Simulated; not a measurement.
# V2As2, HSE06: a self-consistent calculation at fixed positions

Program: an electronic-structure code (development build), plane waves with its own PAW datasets. The cell is a known structure type with other elements put in, at an estimated volume. It was generated, and needn't be a real material.

## Input

Lengths are in Å, energies in eV and positions fractional. Keys for the starting density, mixing and convergence are left out.

```yaml
crystal:
  lattice:
    - [1.655116, 2.866745, 0.0]
    - [-1.655116, 2.866745, 0.0]
    - [0.0, 0.0, 6.474732]
  atoms:
    - { symbol: V, position: [0.0, 0.0, 0.0] }
    - { symbol: V, position: [0.0, 0.0, 0.5] }
    - { symbol: As, position: [0.3333, 0.3334, 0.25] }
    - { symbol: As, position: [0.6666, 0.6667, 0.75] }
kpoints:
  mp_grid: { grid: [4, 4, 2], shift: [0, 0, 0] }
magnetization:
  spin_polarized: false
scf:
  occupations: { method: fermi_dirac }
hamiltonian:
  pseudopotentials: { kind: paw }
  xc: hse06
basis:
  ecutwfc: 420
```

## Result

The hybrid ran on the mesh above. Its free energy and density were then corrected to a 6×6×3 mesh, by adding the change that a PBE run showed between the two meshes.

- Free energy: -15538.4401 eV per cell, -3884.6100 eV per atom (its zero depends on the PAW datasets)
- Valence electrons: 56
- k-points at the start of the run: 14
- Spin: not polarised

Electrons near each atom are the smooth valence density's integral over a sphere (radii in Å: V 1.40, As 1.40). The spheres may overlap, only waves up to 11 Å⁻¹ are summed, and the values aren't ionic charges.

| Atom | Electrons |
|---|---|
| V 1 | 12.35 |
| V 2 | 12.35 |
| As 3 | 14.46 |
| As 4 | 14.46 |

Long-wave Fourier components of the smooth valence density, as the integral over the cell of the density times exp(-iG·r), in electrons:

| h k l | d, Å | Re | Im |
|---|---|---|---|
| 0 0 2 | 3.237 | -3.65 | 0.00 |
| 0 1 0 | 2.867 | 6.29 | 0.00 |
| 1 0 0 | 2.867 | 6.29 | 0.00 |
| 1 1 0 | 2.867 | 6.29 | 0.00 |
| 0 1 1 | 2.621 | -15.8 | 0.00 |
| 0 1 -1 | 2.621 | 15.8 | 0.00 |
| 1 0 1 | 2.621 | -15.8 | 0.00 |
| 1 0 -1 | 2.621 | 15.8 | 0.00 |
| 1 1 1 | 2.621 | 15.8 | 0.00 |
| 1 1 -1 | 2.621 | -15.8 | 0.00 |
| 0 1 2 | 2.146 | 19.8 | 0.00 |
| 0 1 -2 | 2.146 | 19.8 | 0.00 |
| 1 0 2 | 2.146 | 19.8 | 0.00 |
| 1 0 -2 | 2.146 | 19.8 | 0.00 |

This state isn't known to be the ground state.
